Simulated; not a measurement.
# Zn4Pd2O8, PBE: a self-consistent calculation at fixed positions

Program: an electronic-structure code (development build), plane waves with its own PAW datasets. The cell is strained, with displaced atoms. It was generated, and needn't be a real material.

## Input

Lengths are in Å, energies in eV and positions fractional. Keys for the starting density, mixing and convergence are left out.

```yaml
crystal:
  lattice:
    - [0.000947, 4.21507, 4.208545]
    - [4.198803, -0.013376, 4.222867]
    - [4.209235, 4.239825, -0.023808]
  atoms:
    - { symbol: Zn, position: [0.480181, 0.489404, 0.492314] }
    - { symbol: Zn, position: [0.988368, 0.531516, 0.481821] }
    - { symbol: Zn, position: [0.529111, 0.472104, 0.003206] }
    - { symbol: Zn, position: [0.464626, 0.032397, 0.512968] }
    - { symbol: Pd, position: [0.916273, 0.840945, 0.880797] }
    - { symbol: Pd, position: [0.108675, 0.149448, 0.086952] }
    - { symbol: O, position: [0.29521, 0.248272, 0.212059] }
    - { symbol: O, position: [0.25344, 0.764309, 0.73934] }
    - { symbol: O, position: [0.21999, 0.275432, 0.76295] }
    - { symbol: O, position: [0.746183, 0.255037, 0.721511] }
    - { symbol: O, position: [0.720732, 0.27542, 0.240117] }
    - { symbol: O, position: [0.710982, 0.768627, 0.760228] }
    - { symbol: O, position: [0.262551, 0.741782, 0.258455] }
    - { symbol: O, position: [0.747318, 0.748418, 0.264236] }
kpoints:
  mp_grid: { grid: [4, 4, 4], shift: [0.5, 0.0, 0.5] }
magnetization:
  spin_polarized: false
scf:
  occupations: { method: fermi_dirac }
  lower_state_search: "off"
hamiltonian:
  pseudopotentials: { kind: paw }
  xc: pbe
basis:
  ecutwfc: 420
```

## Result

- Free energy: -31746.3439 eV per cell, -2267.5960 eV per atom (its zero depends on the PAW datasets)
- Energy extrapolated to zero smearing: -31746.2333 eV per cell
- Valence electrons: 132
- k-points at the start of the run: 32
- Spin: not polarised

Electrons near each atom are the smooth valence density's integral over a sphere (radii in Å: Zn 1.40, Pd 1.40, O 0.95). The spheres may overlap, only waves up to 11 Å⁻¹ are summed, and the values aren't ionic charges.

| Atom | Electrons |
|---|---|
| Zn 1 | 11.92 |
| Zn 2 | 11.58 |
| Zn 3 | 12.09 |
| Zn 4 | 11.68 |
| Pd 5 | 18.34 |
| Pd 6 | 18.58 |
| O 7 | 5.64 |
| O 8 | 5.85 |
| O 9 | 6.01 |
| O 10 | 5.59 |
| O 11 | 5.78 |
| O 12 | 5.64 |
| O 13 | 5.66 |
| O 14 | 5.66 |

Long-wave Fourier components of the smooth valence density, as its integral over the cell times exp(-iG·r), in electrons:

| h k l | d, Å | Re | Im |
|---|---|---|---|
| 0 0 1 | 4.897 | 3.64 | 1.27 |
| 0 1 0 | 4.881 | -4.46 | -1.94 |
| 1 1 1 | 4.861 | 2.62 | -4.38 |
| 1 0 0 | 4.859 | 0.86 | -2.61 |
| 1 0 1 | 4.234 | 8.75 | 4.00 |
| 1 1 0 | 4.228 | 0.02 | 2.64 |
| 0 1 1 | 4.204 | -0.79 | 0.76 |
| 0 1 -1 | 3.005 | 21.3 | -7.15 |
| 1 1 2 | 2.987 | -21.6 | -3.13 |
| 1 0 -1 | 2.984 | 21.6 | -2.74 |
| 1 -1 0 | 2.979 | 21.0 | -10.1 |
| 2 1 1 | 2.978 | -22.2 | 4.81 |
| 1 2 1 | 2.978 | -22.5 | 1.18 |
| 1 0 2 | 2.560 | -19.7 | 1.30 |

This state isn't known to be the ground state.
